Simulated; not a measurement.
# KMgF7V2, r2SCAN +U: a self-consistent calculation at fixed positions

Program: an electronic-structure code (development build), plane waves with its own PAW datasets. The cell is a stack of two films. It was generated, and needn't be a real material.

## Input

Lengths are in Å, energies in eV and positions fractional. Keys for the starting density, mixing and convergence are left out.

```yaml
crystal:
  lattice:
    - [4.436892, 0.022445, 0.013054]
    - [-0.026664, -5.244236, 0.052066]
    - [0.018632, -0.062556, 6.392264]
  atoms:
    - { symbol: K, position: [0.498159, 0.591532, 0.329453] }
    - { symbol: Mg, position: [0.992552, 0.096771, 0.327029] }
    - { symbol: F, position: [0.000789, 0.852119, 0.113831] }
    - { symbol: F, position: [0.986361, 0.335239, 0.106695] }
    - { symbol: F, position: [0.508762, 0.09591, 0.33735] }
    - { symbol: F, position: [0.757517, 0.286253, 0.861298] }
    - { symbol: F, position: [0.274705, 0.169958, 0.606585] }
    - { symbol: F, position: [0.160232, 0.676081, 0.85974] }
    - { symbol: F, position: [0.66144, 0.784241, 0.598993] }
    - { symbol: V, position: [0.476959, 0.981892, 0.861005], spin: 2.0 }
    - { symbol: V, position: [0.965409, 0.479077, 0.599808], spin: 2.0 }
kpoints:
  mp_grid: { grid: [4, 4, 3], shift: [0.0, 0.5, 0.0] }
magnetization:
  spin_polarized: true
scf:
  occupations: { method: methfessel_paxton, width: 0.0144 }
  lower_state_search: "off"
hamiltonian:
  pseudopotentials: { kind: paw }
  xc: r2scan
  hubbard:
    projectors: all-electron-ortho-atomic
    sites: [{ species: V, l: d, u_eff: 4.07 }]
basis:
  ecutwfc: 500
```

## Result

- Free energy: -14974.2033 eV per cell, -1361.2912 eV per atom (its zero depends on the PAW datasets)
- Energy extrapolated to zero smearing: -14974.2033 eV per cell
- Valence electrons: 94
- k-points at the start of the run: 24
- Spin: collinear
- Total spin moment of the cell: about 6.0 μB

Electrons near each atom are the smooth valence density's integral over a sphere (radii in Å: K 1.40, Mg 1.40, F 0.96, V 1.40). The spheres may overlap, only waves up to 11 Å⁻¹ are summed, and the values aren't ionic charges. The spin moments are the program's own, from other spheres that don't overlap.

| Atom | Electrons | Spin moment, μB |
|---|---|---|
| K 1 | 8.00 | 0.01 |
| Mg 2 | 9.64 | 0.00 |
| F 3 | 6.74 | 0.00 |
| F 4 | 6.73 | -0.02 |
| F 5 | 6.75 | 0.00 |
| F 6 | 6.76 | 0.00 |
| F 7 | 6.77 | 0.01 |
| F 8 | 6.73 | -0.01 |
| F 9 | 6.79 | 0.01 |
| V 10 | 11.80 | 2.25 |
| V 11 | 11.83 | 2.30 |

Long-wave Fourier components of the smooth valence density, as its integral over the cell times exp(-iG·r), in electrons:

| h k l | d, Å | Re | Im |
|---|---|---|---|
| 0 0 1 | 6.391 | -4.68 | 4.92 |
| 0 1 0 | 5.243 | 7.13 | -5.22 |
| 1 0 0 | 4.437 | 7.11 | 1.99 |
| 0 1 1 | 4.093 | 1.01 | -2.24 |
| 0 1 -1 | 4.015 | 9.04 | 7.41 |
| 1 0 1 | 3.655 | 4.94 | -6.94 |
| 1 0 -1 | 3.634 | 3.42 | 4.33 |
| 1 -1 0 | 3.404 | -15.0 | 2.49 |
| 1 1 0 | 3.370 | -12.0 | -9.69 |
| 0 0 2 | 3.196 | -5.75 | 4.74 |
| 1 -1 -1 | 3.015 | -19.9 | 16.7 |
| 1 1 1 | 3.002 | 13.0 | -9.83 |
| 1 -1 1 | 2.994 | -9.13 | -22.2 |
| 1 1 -1 | 2.960 | 12.9 | 23.2 |

This state isn't known to be the ground state.
